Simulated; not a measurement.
# AuIn2, PBE: a self-consistent calculation at fixed positions

Program: an electronic-structure code (development build), plane waves with its own PAW datasets. The cell is disordered. It was generated, and needn't be a real material.

## Input

Lengths are in Å, energies in eV and positions fractional. Keys for the starting density, mixing and convergence are left out.

```yaml
crystal:
  lattice:
    - [4.740236, 0.236573, -0.562424]
    - [-1.034789, 4.629705, 0.046758]
    - [0.105353, 0.375769, 3.360369]
  atoms:
    - { symbol: Au, position: [0.176016, 0.099251, 0.793677] }
    - { symbol: In, position: [0.591733, 0.88333, 0.387644] }
    - { symbol: In, position: [0.004671, 0.536795, 0.205442] }
kpoints:
  mp_grid: { grid: [4, 4, 5], shift: [0.0, 0.0, 0.5] }
magnetization:
  spin_polarized: false
scf:
  occupations: { method: fermi_dirac }
  lower_state_search: "off"
hamiltonian:
  pseudopotentials: { kind: paw }
  xc: pbe
basis:
  ecutwfc: 420
```

## Result

- Free energy: -24345.0399 eV per cell, -8115.0133 eV per atom (its zero depends on the PAW datasets)
- Energy extrapolated to zero smearing: -24345.0186 eV per cell
- Valence electrons: 45
- k-points at the start of the run: 42
- Spin: not polarised

Electrons near each atom are the smooth valence density's integral over a sphere (radii in Å: Au 1.40, In 1.40). The spheres may overlap, only waves up to 11 Å⁻¹ are summed, and the values aren't ionic charges.

| Atom | Electrons |
|---|---|
| Au 1 | 17.80 |
| In 2 | 11.40 |
| In 3 | 11.42 |

Long-wave Fourier components of the smooth valence density, as its integral over the cell times exp(-iG·r), in electrons:

| h k l | d, Å | Re | Im |
|---|---|---|---|
| 1 0 0 | 4.701 | 8.53 | -8.61 |
| 0 1 0 | 4.653 | 10.2 | 0.02 |
| 1 -1 0 | 3.612 | 1.25 | 0.36 |
| 0 0 1 | 3.355 | -0.53 | -0.93 |
| 1 1 0 | 3.068 | -16.9 | -11.0 |
| 0 1 1 | 2.860 | 7.50 | 7.05 |
| 1 0 -1 | 2.816 | -3.97 | -7.49 |
| 1 0 1 | 2.653 | 18.5 | -3.69 |
| 1 -1 -1 | 2.628 | -5.48 | -22.6 |
| 0 1 -1 | 2.601 | -13.3 | -15.4 |
| 2 0 0 | 2.350 | 2.89 | -12.8 |
| 0 2 0 | 2.326 | 8.56 | -5.14 |
| 1 -1 1 | 2.317 | 8.08 | 8.18 |
| 1 1 1 | 2.292 | 11.4 | 6.44 |

This state isn't known to be the ground state.
